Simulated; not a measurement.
# PtF6Zn, r2SCAN: a self-consistent calculation at fixed positions

Program: an electronic-structure code (development build), plane waves with its own PAW datasets. The cell is strained, with displaced atoms. It was generated, and needn't be a real material.

## Input

Lengths are in Å, energies in eV and positions fractional. Keys for the starting density, mixing and convergence are left out.

```yaml
crystal:
  lattice:
    - [2.366713, 4.370666, -0.03599]
    - [-2.498204, 4.446583, 0.031046]
    - [-0.018181, -2.941723, 4.613038]
  atoms:
    - { symbol: Pt, position: [0.007617, 0.998181, 0.998998] }
    - { symbol: F, position: [0.237089, 0.649048, 0.748261] }
    - { symbol: F, position: [0.871976, 0.229746, 0.748309] }
    - { symbol: F, position: [0.635891, 0.862874, 0.740594] }
    - { symbol: F, position: [0.766058, 0.355106, 0.251357] }
    - { symbol: F, position: [0.140733, 0.76272, 0.249848] }
    - { symbol: F, position: [0.360434, 0.127853, 0.255571] }
    - { symbol: Zn, position: [0.49528, 0.494717, 0.498357] }
kpoints:
  mp_grid: { grid: [5, 4, 4], shift: [0.0, 0.0, 0.5] }
magnetization:
  spin_polarized: false
scf:
  occupations: { method: cold, width: 0.1911 }
  lower_state_search: "off"
hamiltonian:
  pseudopotentials: { kind: paw }
  xc: r2scan
basis:
  ecutwfc: 500
```

## Result

- Free energy: -20718.6615 eV per cell, -2589.8327 eV per atom (its zero depends on the PAW datasets)
- Energy extrapolated to zero smearing: -20718.6615 eV per cell
- Valence electrons: 72
- k-points at the start of the run: 40
- Spin: not polarised

Electrons near each atom are the smooth valence density's integral over a sphere (radii in Å: Pt 1.40, F 0.96, Zn 1.40). The spheres may overlap, only waves up to 11 Å⁻¹ are summed, and the values aren't ionic charges.

| Atom | Electrons |
|---|---|
| Pt 1 | 18.04 |
| F 2 | 6.83 |
| F 3 | 6.82 |
| F 4 | 6.76 |
| F 5 | 6.80 |
| F 6 | 6.82 |
| F 7 | 6.81 |
| Zn 8 | 11.93 |

Long-wave Fourier components of the smooth valence density, as the integral over the cell of the density times exp(-iG·r), in electrons:

| h k l | d, Å | Re | Im |
|---|---|---|---|
| 0 0 1 | 4.610 | 3.24 | -0.02 |
| 1 1 -1 | 4.201 | 5.66 | -1.04 |
| 0 1 0 | 4.145 | 5.78 | 0.22 |
| 1 0 0 | 3.995 | 4.77 | -1.30 |
| 1 1 0 | 3.713 | 28.0 | -0.73 |
| 1 0 -1 | 3.631 | 27.6 | -0.74 |
| 0 1 -1 | 3.622 | 27.3 | 0.05 |
| 0 1 1 | 2.729 | 11.7 | 0.59 |
| 1 1 -2 | 2.723 | 11.7 | 0.46 |
| 1 0 1 | 2.639 | 12.2 | -0.08 |
| 1 2 -1 | 2.549 | 3.25 | -0.10 |
| 2 1 -1 | 2.481 | 3.83 | -0.39 |
| 1 -1 0 | 2.431 | 2.63 | -0.17 |
| 1 1 1 | 2.341 | 0.12 | -0.69 |

This state isn't known to be the ground state.
